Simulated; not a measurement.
# MgN2Bi2, PBE: a self-consistent calculation at fixed positions

Program: an electronic-structure code (development build), plane waves with its own PAW datasets. The cell is a known structure type with other elements put in, then strained and with its atoms displaced. It was generated, and needn't be a real material.

## Input

Lengths are in Å, energies in eV and positions fractional. Keys for the starting density, mixing and convergence are left out.

```yaml
crystal:
  lattice:
    - [1.872431, 3.194802, 0.000517]
    - [-1.879844, 3.199082, -0.01444]
    - [0.025751, -0.01384, 6.429388]
  atoms:
    - { symbol: Mg, position: [0.013391, 0.03683, 0.024718] }
    - { symbol: "N", position: [0.328226, 0.406645, 0.30512] }
    - { symbol: "N", position: [0.633501, 0.693798, 0.710349] }
    - { symbol: Bi, position: [0.325142, 0.322708, 0.62861] }
    - { symbol: Bi, position: [0.70649, 0.652992, 0.372348] }
kpoints:
  mp_grid: { grid: [6, 6, 3], shift: [0.0, 0.0, 0.0] }
magnetization:
  spin_polarized: false
scf:
  occupations: { method: fermi_dirac }
  lower_state_search: "off"
hamiltonian:
  pseudopotentials: { kind: paw }
  xc: pbe
basis:
  ecutwfc: 420
```

## Result

- Free energy: -27473.5659 eV per cell, -5494.7132 eV per atom (its zero depends on the PAW datasets)
- Energy extrapolated to zero smearing: -27473.5271 eV per cell
- Valence electrons: 50
- k-points at the start of the run: 56
- Spin: not polarised

Electrons near each atom are the smooth valence density's integral over a sphere (radii in Å: Mg 1.40, N 1.02, Bi 1.40). The spheres may overlap, only waves up to 11 Å⁻¹ are summed, and the values aren't ionic charges.

| Atom | Electrons |
|---|---|
| Mg 1 | 8.79 |
| N 2 | 5.06 |
| N 3 | 4.93 |
| Bi 4 | 13.47 |
| Bi 5 | 13.57 |

Long-wave Fourier components of the smooth valence density, as its integral over the cell times exp(-iG·r), in electrons:

| h k l | d, Å | Re | Im |
|---|---|---|---|
| 0 0 1 | 6.429 | -11.4 | -1.21 |
| 0 1 0 | 3.239 | -5.86 | -0.90 |
| 1 0 0 | 3.233 | -3.10 | -0.50 |
| 0 0 2 | 3.215 | 0.31 | -1.63 |
| 1 1 0 | 3.197 | -5.60 | -1.60 |
| 0 1 -1 | 2.904 | 8.82 | -2.44 |
| 1 0 1 | 2.894 | 16.5 | -3.33 |
| 1 0 -1 | 2.883 | 6.81 | 2.15 |
| 0 1 1 | 2.882 | 17.5 | -0.22 |
| 1 1 -1 | 2.868 | 16.3 | -0.62 |
| 1 1 1 | 2.858 | 10.5 | -4.68 |
| 0 1 -2 | 2.292 | 16.3 | 1.19 |
| 1 0 2 | 2.285 | 0.43 | -1.19 |
| 1 0 -2 | 2.274 | 16.5 | 0.50 |

This state isn't known to be the ground state.
